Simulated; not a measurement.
# B8Mo2Th2, a composed functional: a self-consistent calculation at fixed positions

Program: an electronic-structure code (development build), plane waves with its own PAW datasets. The cell is strained, with displaced atoms. It was generated, and needn't be a real material.

## Input

Lengths are in Å, energies in eV and positions fractional. Keys for the starting density, mixing and convergence are left out.

```yaml
crystal:
  lattice:
    - [3.488659, 4.614703, 0.04729]
    - [3.722425, -4.795775, 0.175238]
    - [-0.112171, 0.049958, -3.829345]
  atoms:
    - { symbol: B, position: [0.37058, 0.37974, 0.541035] }
    - { symbol: B, position: [0.601644, 0.620098, 0.461338] }
    - { symbol: Mo, position: [0.186073, 0.166999, 0.971541] }
    - { symbol: Mo, position: [0.824417, 0.84132, 0.02922] }
    - { symbol: B, position: [0.141387, 0.882227, 0.498193] }
    - { symbol: B, position: [0.899108, 0.106063, 0.492008] }
    - { symbol: B, position: [0.429039, 0.085232, 0.552255] }
    - { symbol: B, position: [0.623745, 0.930974, 0.506481] }
    - { symbol: B, position: [0.099927, 0.401043, 0.474799] }
    - { symbol: B, position: [0.929174, 0.632788, 0.532251] }
    - { symbol: Th, position: [0.274285, 0.669225, 0.975507] }
    - { symbol: Th, position: [0.677559, 0.281371, 0.967539] }
kpoints:
  mp_grid: { grid: [3, 3, 5], shift: [0.5, 0.0, 0.5] }
magnetization:
  spin_polarized: false
scf:
  occupations: { method: fermi_dirac }
  lower_state_search: "off"
hamiltonian:
  pseudopotentials: { kind: paw }
  xc: { exchange: r2scan, correlation: pbe }
basis:
  ecutwfc: 500
```

## Result

- Free energy: -37673.3531 eV per cell, -3139.4461 eV per atom (its zero depends on the PAW datasets)
- Energy extrapolated to zero smearing: -37673.2779 eV per cell
- Valence electrons: 76
- k-points at the start of the run: 23
- Spin: not polarised

Electrons near each atom are the smooth valence density's integral over a sphere (radii in Å: B 1.15, Mo 1.40, Th 1.40). The spheres may overlap, only waves up to 11 Å⁻¹ are summed, and the values aren't ionic charges.

| Atom | Electrons |
|---|---|
| B 1 | 3.52 |
| B 2 | 3.17 |
| Mo 3 | 13.14 |
| Mo 4 | 13.03 |
| B 5 | 3.26 |
| B 6 | 3.25 |
| B 7 | 3.57 |
| B 8 | 3.49 |
| B 9 | 3.36 |
| B 10 | 3.21 |
| Th 11 | 8.94 |
| Th 12 | 8.97 |

Long-wave Fourier components of the smooth valence density, as its integral over the cell times exp(-iG·r), in electrons:

| h k l | d, Å | Re | Im |
|---|---|---|---|
| 0 1 0 | 5.853 | 7.22 | -0.96 |
| 1 0 0 | 5.583 | 4.83 | -1.61 |
| 1 -1 0 | 4.700 | 11.3 | 0.45 |
| 0 0 1 | 3.823 | 15.4 | 2.84 |
| 1 1 0 | 3.598 | -3.03 | 5.15 |
| 0 1 -1 | 3.298 | 1.64 | -0.73 |
| 1 0 -1 | 3.202 | 1.10 | 0.74 |
| 0 1 1 | 3.112 | 8.07 | -1.01 |
| 1 0 1 | 3.109 | 7.11 | -1.44 |
| 1 -1 1 | 3.002 | 9.62 | -1.96 |
| 1 -1 -1 | 2.931 | 6.84 | 0.93 |
| 0 2 0 | 2.926 | -9.61 | -1.55 |
| 1 -2 0 | 2.925 | 10.6 | -0.80 |
| 2 -1 0 | 2.823 | 6.68 | 0.78 |

This state isn't known to be the ground state.
